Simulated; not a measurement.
# Cd2P4, r2SCAN: a self-consistent calculation at fixed positions

Program: an electronic-structure code (development build), plane waves with its own PAW datasets. The cell is a known structure type with other elements put in, at an estimated volume. It was generated, and needn't be a real material.

## Input

Lengths are in Å, energies in eV and positions fractional. Keys for the starting density, mixing and convergence are left out.

```yaml
crystal:
  lattice:
    - [5.491062, 0.0, 0.0]
    - [0.0, 6.353279, 0.0]
    - [0.0, 0.0, 3.141333]
  atoms:
    - { symbol: Cd, position: [0.0, 0.0, 0.0] }
    - { symbol: Cd, position: [0.5, 0.5, 0.5] }
    - { symbol: P, position: [0.1634, 0.3723, 0.0] }
    - { symbol: P, position: [0.8366, 0.6277, 0.0] }
    - { symbol: P, position: [0.6634, 0.1277, 0.5] }
    - { symbol: P, position: [0.3366, 0.8723, 0.5] }
kpoints:
  mp_grid: { grid: [4, 3, 6], shift: [0.5, 0.5, 0.0] }
magnetization:
  spin_polarized: false
scf:
  occupations: { method: fermi_dirac, width: 0.0143 }
  lower_state_search: "off"
hamiltonian:
  pseudopotentials: { kind: paw }
  xc: r2scan
basis:
  ecutwfc: 500
```

## Result

- Free energy: -19570.3066 eV per cell, -3261.7178 eV per atom (its zero depends on the PAW datasets)
- Energy extrapolated to zero smearing: -19570.3051 eV per cell
- Valence electrons: 60
- k-points at the start of the run: 16
- Spin: not polarised

Electrons near each atom are the smooth valence density's integral over a sphere (radii in Å: Cd 1.40, P 1.39). The spheres may overlap, only waves up to 11 Å⁻¹ are summed, and the values aren't ionic charges.

| Atom | Electrons |
|---|---|
| Cd 1 | 19.06 |
| Cd 2 | 19.06 |
| P 3 | 4.43 |
| P 4 | 4.43 |
| P 5 | 4.43 |
| P 6 | 4.43 |

Long-wave Fourier components of the smooth valence density, as the integral over the cell of the density times exp(-iG·r), in electrons:

| h k l | d, Å | Re | Im |
|---|---|---|---|
| 1 1 0 | 4.154 | 27.7 | 0.00 |
| 1 -1 0 | 4.154 | 27.7 | 0.00 |
| 0 2 0 | 3.177 | 27.6 | 0.00 |
| 0 1 1 | 2.816 | 21.6 | 0.00 |
| 0 1 -1 | 2.816 | 21.6 | 0.00 |
| 1 2 0 | 2.750 | 4.80 | 0.00 |
| 1 -2 0 | 2.750 | -4.80 | 0.00 |
| 2 0 0 | 2.745 | 22.6 | 0.00 |
| 1 0 1 | 2.727 | 27.9 | 0.00 |
| 1 0 -1 | 2.727 | 27.9 | 0.00 |
| 2 1 0 | 2.520 | -2.75 | 0.00 |
| 2 -1 0 | 2.520 | 2.75 | 0.00 |
| 1 1 1 | 2.506 | -2.55 | 0.00 |
| 1 1 -1 | 2.506 | -2.55 | 0.00 |

This state isn't known to be the ground state.
